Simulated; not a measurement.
# ZnTm, a composed functional: a self-consistent calculation at fixed positions

Program: an electronic-structure code (development build), plane waves with its own PAW datasets. The cell is a known structure type with other elements put in, then strained and with its atoms displaced. It was generated, and needn't be a real material.

## Input

Lengths are in Å, energies in eV and positions fractional. Keys for the starting density, mixing and convergence are left out.

```yaml
crystal:
  lattice:
    - [3.519222, 0.012644, 0.023579]
    - [0.012644, 3.478932, 0.02617]
    - [0.023579, 0.02617, 3.455376]
  atoms:
    - { symbol: Zn, position: [0.01872, 0.031258, 0.987526] }
    - { symbol: Tm, position: [0.495541, 0.50636, 0.526131] }
kpoints:
  mp_grid: { grid: [5, 5, 5], shift: [0.5, 0.5, 0.5] }
magnetization:
  spin_polarized: false
scf:
  occupations: { method: gaussian, width: 0.0891 }
  lower_state_search: "off"
hamiltonian:
  pseudopotentials: { kind: paw }
  xc: { exchange: pbe, correlation: pbe }
basis:
  ecutwfc: 420
```

## Result

- Free energy: -16230.8530 eV per cell, -8115.4265 eV per atom (its zero depends on the PAW datasets)
- Energy extrapolated to zero smearing: -16230.8254 eV per cell
- Valence electrons: 35
- k-points at the start of the run: 63
- Spin: not polarised

Electrons near each atom are the smooth valence density's integral over a sphere (radii in Å: Zn 1.40, Tm 1.40). The spheres may overlap, only waves up to 11 Å⁻¹ are summed, and the values aren't ionic charges.

| Atom | Electrons |
|---|---|
| Zn 1 | 11.28 |
| Tm 2 | 20.93 |

Long-wave Fourier components of the smooth valence density, as its integral over the cell times exp(-iG·r), in electrons:

| h k l | d, Å | Re | Im |
|---|---|---|---|
| 1 0 0 | 3.519 | -8.02 | -1.57 |
| 0 1 0 | 3.479 | -8.08 | -1.11 |
| 0 0 1 | 3.455 | -7.69 | 3.51 |
| 1 1 0 | 2.483 | 21.1 | -2.48 |
| 1 0 1 | 2.482 | 21.3 | -2.19 |
| 0 1 1 | 2.470 | 21.0 | -3.70 |
| 1 -1 0 | 2.465 | 21.3 | 1.53 |
| 1 0 -1 | 2.449 | 20.8 | 1.19 |
| 0 1 -1 | 2.433 | 20.7 | -0.30 |
| 1 1 1 | 2.036 | -5.52 | 0.60 |
| 1 -1 -1 | 2.008 | -5.13 | -2.71 |
| 1 -1 1 | 2.006 | -5.46 | 2.12 |
| 1 1 -1 | 1.997 | -5.76 | -4.19 |
| 2 0 0 | 1.760 | 15.6 | -0.76 |

This state isn't known to be the ground state.
